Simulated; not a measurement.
# Rh4Lu4H4, PBE: a self-consistent calculation at fixed positions

Program: an electronic-structure code (development build), plane waves with its own PAW datasets. The cell is a known structure type with other elements put in, at an estimated volume. It was generated, and needn't be a real material.

## Input

Lengths are in Å, energies in eV and positions fractional. Keys for the starting density, mixing and convergence are left out.

```yaml
crystal:
  lattice:
    - [6.33460406, 0.0, 0.0]
    - [0.0, 3.9251631, 0.0]
    - [0.0, 0.0, 6.97270299]
  atoms:
    - { symbol: Rh, position: [0.165, 0.25, 0.564], spin: 1.0 }
    - { symbol: Rh, position: [0.335, 0.75, 0.064], spin: 1.0 }
    - { symbol: Rh, position: [0.665, 0.25, 0.936], spin: 1.0 }
    - { symbol: Rh, position: [0.835, 0.75, 0.436], spin: 1.0 }
    - { symbol: Lu, position: [0.506, 0.25, 0.308], spin: 0.0 }
    - { symbol: Lu, position: [0.994, 0.75, 0.808], spin: 0.0 }
    - { symbol: Lu, position: [0.006, 0.25, 0.192], spin: 0.0 }
    - { symbol: Lu, position: [0.494, 0.75, 0.692], spin: 0.0 }
    - { symbol: H, position: [0.789, 0.25, 0.601], spin: 0.0 }
    - { symbol: H, position: [0.711, 0.75, 0.101], spin: 0.0 }
    - { symbol: H, position: [0.289, 0.25, 0.899], spin: 0.0 }
    - { symbol: H, position: [0.211, 0.75, 0.399], spin: 0.0 }
kpoints:
  mp_grid: { grid: [3, 5, 3], shift: [0.5, 0.5, 0.0] }
magnetization:
  spin_polarized: true
scf:
  occupations: { method: fermi_dirac }
hamiltonian:
  pseudopotentials: { kind: paw }
  xc: pbe
basis:
  ecutwfc: 420
```

## Result

- Free energy: -84607.7067 eV per cell, -7050.6422 eV per atom (its zero depends on the PAW datasets)
- Energy extrapolated to zero smearing: -84607.6354 eV per cell
- Valence electrons: 172
- k-points at the start of the run: 12
- Spin: collinear, with every site's spin moment under 0.01 μB

Electrons near each atom are the smooth valence density's integral over a sphere (radii in Å: Rh 1.40, Lu 1.40, H 0.66). The spheres may overlap, only waves up to 11 Å⁻¹ are summed, and the values aren't ionic charges.

| Atom | Electrons |
|---|---|
| Rh 1 | 16.30 |
| Rh 2 | 16.30 |
| Rh 3 | 16.30 |
| Rh 4 | 16.30 |
| Lu 5 | 23.01 |
| Lu 6 | 23.01 |
| Lu 7 | 23.01 |
| Lu 8 | 23.01 |
| H 9 | 0.51 |
| H 10 | 0.51 |
| H 11 | 0.51 |
| H 12 | 0.51 |

Long-wave Fourier components of the smooth valence density, as its integral over the cell times exp(-iG·r), in electrons:

| h k l | d, Å | Re | Im |
|---|---|---|---|
| 1 0 1 | 4.689 | 3.00 | 0.00 |
| 1 0 -1 | 4.689 | 3.00 | 0.00 |
| 0 0 2 | 3.486 | -21.3 | 0.00 |
| 0 1 1 | 3.420 | -48.7 | 0.00 |
| 0 1 -1 | 3.420 | 48.7 | 0.00 |
| 2 0 0 | 3.167 | 46.5 | 0.00 |
| 1 0 2 | 3.054 | -26.6 | 0.00 |
| 1 0 -2 | 3.054 | 26.6 | 0.00 |
| 1 1 1 | 3.010 | 31.4 | 0.00 |
| 1 1 -1 | 3.010 | 31.4 | 0.00 |
| 1 -1 1 | 3.010 | -31.4 | 0.00 |
| 1 -1 -1 | 3.010 | -31.4 | 0.00 |
| 2 0 1 | 2.884 | 8.78 | 0.00 |
| 2 0 -1 | 2.884 | -8.78 | 0.00 |

This state isn't known to be the ground state.
